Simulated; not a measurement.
# RhF6O2, PBE: a self-consistent calculation at fixed positions

Program: an electronic-structure code (development build), plane waves with its own PAW datasets. The cell is strained, with displaced atoms. It was generated, and needn't be a real material.

## Input

Lengths are in Å, energies in eV and positions fractional. Keys for the starting density, mixing and convergence are left out.

```yaml
crystal:
  lattice:
    - [4.980662, -0.045182, 0.039656]
    - [1.018636, 4.807025, -0.060314]
    - [0.060469, 0.914199, 4.873776]
  atoms:
    - { symbol: Rh, position: [0.012906, 0.014176, 0.00186] }
    - { symbol: F, position: [0.089521, 0.2245, 0.687802] }
    - { symbol: F, position: [0.912469, 0.770413, 0.327082] }
    - { symbol: O, position: [0.538262, 0.564711, 0.556151] }
    - { symbol: O, position: [0.459716, 0.418159, 0.446886] }
    - { symbol: F, position: [0.228524, 0.686595, 0.908077] }
    - { symbol: F, position: [0.767075, 0.319646, 0.087154] }
    - { symbol: F, position: [0.292856, 0.048398, 0.181983] }
    - { symbol: F, position: [0.707162, 0.941042, 0.81] }
kpoints:
  mp_grid: { grid: [4, 4, 4], shift: [0.5, 0.0, 0.5] }
magnetization:
  spin_polarized: false
scf:
  occupations: { method: fermi_dirac }
  lower_state_search: "off"
hamiltonian:
  pseudopotentials: { kind: paw }
  xc: pbe
basis:
  ecutwfc: 420
```

## Result

- Free energy: -12374.3267 eV per cell, -1374.9252 eV per atom (its zero depends on the PAW datasets)
- Energy extrapolated to zero smearing: -12374.1104 eV per cell
- Valence electrons: 71
- k-points at the start of the run: 32
- Spin: not polarised

Electrons near each atom are the smooth valence density's integral over a sphere (radii in Å: Rh 1.40, F 0.96, O 0.95). The spheres may overlap, only waves up to 11 Å⁻¹ are summed, and the values aren't ionic charges.

| Atom | Electrons |
|---|---|
| Rh 1 | 17.75 |
| F 2 | 6.70 |
| F 3 | 6.62 |
| O 4 | 6.15 |
| O 5 | 6.15 |
| F 6 | 6.65 |
| F 7 | 6.66 |
| F 8 | 6.76 |
| F 9 | 6.63 |

Long-wave Fourier components of the smooth valence density, as its integral over the cell times exp(-iG·r), in electrons:

| h k l | d, Å | Re | Im |
|---|---|---|---|
| 0 0 1 | 4.886 | 14.4 | 0.51 |
| 1 0 0 | 4.881 | 12.7 | -1.12 |
| 0 1 0 | 4.746 | 13.0 | -1.06 |
| 1 1 0 | 3.800 | 17.5 | -1.86 |
| 0 1 1 | 3.738 | 19.0 | -1.09 |
| 1 0 -1 | 3.481 | 14.7 | -1.23 |
| 1 0 1 | 3.426 | 15.8 | -1.25 |
| 1 1 1 | 3.198 | 11.8 | -3.19 |
| 0 1 -1 | 3.147 | 17.5 | -0.99 |
| 1 -1 0 | 3.109 | 16.1 | -0.82 |
| 1 1 -1 | 2.834 | 11.4 | -2.65 |
| 1 -1 -1 | 2.781 | 10.4 | -0.12 |
| 1 -1 1 | 2.489 | -25.5 | 0.63 |
| 0 0 2 | 2.443 | 5.43 | 0.06 |

This state isn't known to be the ground state.
